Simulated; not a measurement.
# Si2Cu4Zr3, r2SCAN: a self-consistent calculation at fixed positions

Program: an electronic-structure code (development build), plane waves with its own PAW datasets. The cell is a crystal's, with a point defect. It was generated, and needn't be a real material.

## Input

Lengths are in Å, energies in eV and positions fractional. Keys for the starting density, mixing and convergence are left out.

```yaml
crystal:
  lattice:
    - [3.01129, 5.767709, -0.194085]
    - [-3.078662, 5.806606, 0.02179]
    - [-0.134837, -0.062133, 3.717473]
  atoms:
    - { symbol: Si, position: [0.004548, 0.991799, 0.498953] }
    - { symbol: Cu, position: [0.262597, 0.751868, 0.00531] }
    - { symbol: Cu, position: [0.740714, 0.003845, 0.9991] }
    - { symbol: Cu, position: [0.995894, 0.257324, 0.974161] }
    - { symbol: Cu, position: [0.328467, 0.33399, 0.988468] }
    - { symbol: Si, position: [0.675711, 0.659655, 0.99461] }
    - { symbol: Zr, position: [0.593297, 0.419423, 0.515296] }
    - { symbol: Zr, position: [0.417923, 0.990011, 0.495895] }
    - { symbol: Zr, position: [0.006947, 0.57187, 0.484546] }
kpoints:
  mp_grid: { grid: [4, 4, 5], shift: [0.0, 0.0, 0.0] }
magnetization:
  spin_polarized: false
scf:
  occupations: { method: tetrahedron }
  lower_state_search: "off"
hamiltonian:
  pseudopotentials: { kind: paw }
  xc: r2scan
basis:
  ecutwfc: 500
```

## Result

- Free energy: -40391.0166 eV per cell, -4487.8907 eV per atom (its zero depends on the PAW datasets)
- Valence electrons: 120
- k-points at the start of the run: 42
- Spin: not polarised

Electrons near each atom are the smooth valence density's integral over a sphere (radii in Å: Si 1.40, Cu 1.40, Zr 1.40). The spheres may overlap, only waves up to 11 Å⁻¹ are summed, and the values aren't ionic charges.

| Atom | Electrons |
|---|---|
| Si 1 | 3.78 |
| Cu 2 | 19.00 |
| Cu 3 | 18.90 |
| Cu 4 | 19.03 |
| Cu 5 | 19.12 |
| Si 6 | 4.08 |
| Zr 7 | 10.20 |
| Zr 8 | 10.18 |
| Zr 9 | 10.24 |

Long-wave Fourier components of the smooth valence density, as its integral over the cell times exp(-iG·r), in electrons:

| h k l | d, Å | Re | Im |
|---|---|---|---|
| 1 1 0 | 5.785 | 1.74 | 9.49 |
| 0 1 0 | 5.412 | 1.94 | -12.8 |
| 1 0 0 | 5.350 | 1.59 | -12.3 |
| 0 0 1 | 3.709 | 41.2 | 3.15 |
| 1 2 0 | 3.277 | -3.01 | 19.8 |
| 2 1 0 | 3.236 | -7.27 | -17.5 |
| 1 1 -1 | 3.169 | 7.17 | 11.3 |
| 1 0 -1 | 3.166 | 8.36 | -12.5 |
| 0 1 1 | 3.132 | 14.1 | -12.8 |
| 1 1 1 | 3.078 | 10.4 | 11.4 |
| 1 -1 0 | 3.039 | -8.05 | 20.2 |
| 0 1 -1 | 2.992 | 5.28 | -11.2 |
| 1 0 1 | 2.942 | 7.87 | -10.5 |
| 2 2 0 | 2.892 | -9.62 | -15.3 |

This state isn't known to be the ground state.
